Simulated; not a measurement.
# CrFe, LDA: a self-consistent calculation at fixed positions

Program: an electronic-structure code (development build), plane waves with its own PAW datasets. The cell is a known structure type with other elements put in, at an estimated volume, with no exact symmetry. It was generated, and needn't be a real material.

## Input

Lengths are in Å, energies in eV and positions fractional. Keys for the starting density, mixing and convergence are left out.

```yaml
crystal:
  lattice:
    - [2.94129161, 0.08643733, 0.0500529]
    - [-0.07746459, 2.98678564, 0.01489237]
    - [0.08115952, 0.01416401, 2.9537359]
  atoms:
    - { symbol: Cr, position: [0.010169682, 0.984839293, 0.013379863], spin: 2.51, spin_axis: [0.83325, 0.52448, -0.17497] }
    - { symbol: Fe, position: [0.508407373, 0.493910691, 0.481989267], spin: 3.34, spin_axis: [0.55577, 0.73302, 0.39218] }
kpoints:
  mp_grid: { grid: [6, 6, 6], shift: [0.5, 0.0, 0.5] }
magnetization:
  noncollinear: true
  spin_orbit: false
scf:
  occupations: { method: fermi_dirac, width: 0.0425 }
hamiltonian:
  pseudopotentials: { kind: paw }
  xc: lda
basis:
  ecutwfc: 420
```

## Result

The moments were held by a constraint that the input above leaves out: spin_locking {"lock_directions": true}.

- Free energy: -7742.0208 eV per cell, -3871.0104 eV per atom (its zero depends on the PAW datasets)
- Energy extrapolated to zero smearing: -7742.0107 eV per cell
- Valence electrons: 30
- k-points at the start of the run: 108
- Spin: spinor wavefunctions
- Total spin moment of the cell: about (1.0, 1.4, 0.7) μB

Electrons near each atom are the smooth valence density's integral over a sphere (radii in Å: Cr 1.40, Fe 1.40). The spheres may overlap, only waves up to 11 Å⁻¹ are summed, and the values aren't ionic charges. The spin moments are the program's own, under a smooth weight round each atom that overlaps its neighbours', so an atom can show some of a neighbour's spin and they needn't add up to the total.

| Atom | Electrons | Spin moment (x, y, z), μB |
|---|---|---|
| Cr 1 | 13.52 | 0.00, 0.00, 0.00 |
| Fe 2 | 15.83 | 1.02, 1.35, 0.72 |

Long-wave Fourier components of the smooth valence density, as its integral over the cell times exp(-iG·r), in electrons:

| h k l | d, Å | Re | Im |
|---|---|---|---|
| 0 1 0 | 2.988 | -2.09 | 0.46 |
| 0 0 1 | 2.952 | -2.02 | -2.08 |
| 1 0 0 | 2.940 | -2.07 | 0.01 |
| 1 0 1 | 2.131 | 15.8 | -0.49 |
| 0 1 1 | 2.109 | 15.6 | 1.40 |
| 1 1 0 | 2.099 | 15.6 | 0.09 |
| 1 -1 0 | 2.092 | 15.4 | -1.88 |
| 0 1 -1 | 2.091 | 15.4 | 0.57 |
| 1 0 -1 | 2.038 | 15.0 | -1.27 |
| 1 1 1 | 1.742 | -1.62 | -1.00 |
| 1 -1 1 | 1.728 | -1.79 | -1.47 |
| 1 -1 -1 | 1.687 | -1.47 | 1.00 |
| 1 1 -1 | 1.681 | -1.57 | 1.48 |
| 0 2 0 | 1.494 | 10.2 | 1.28 |
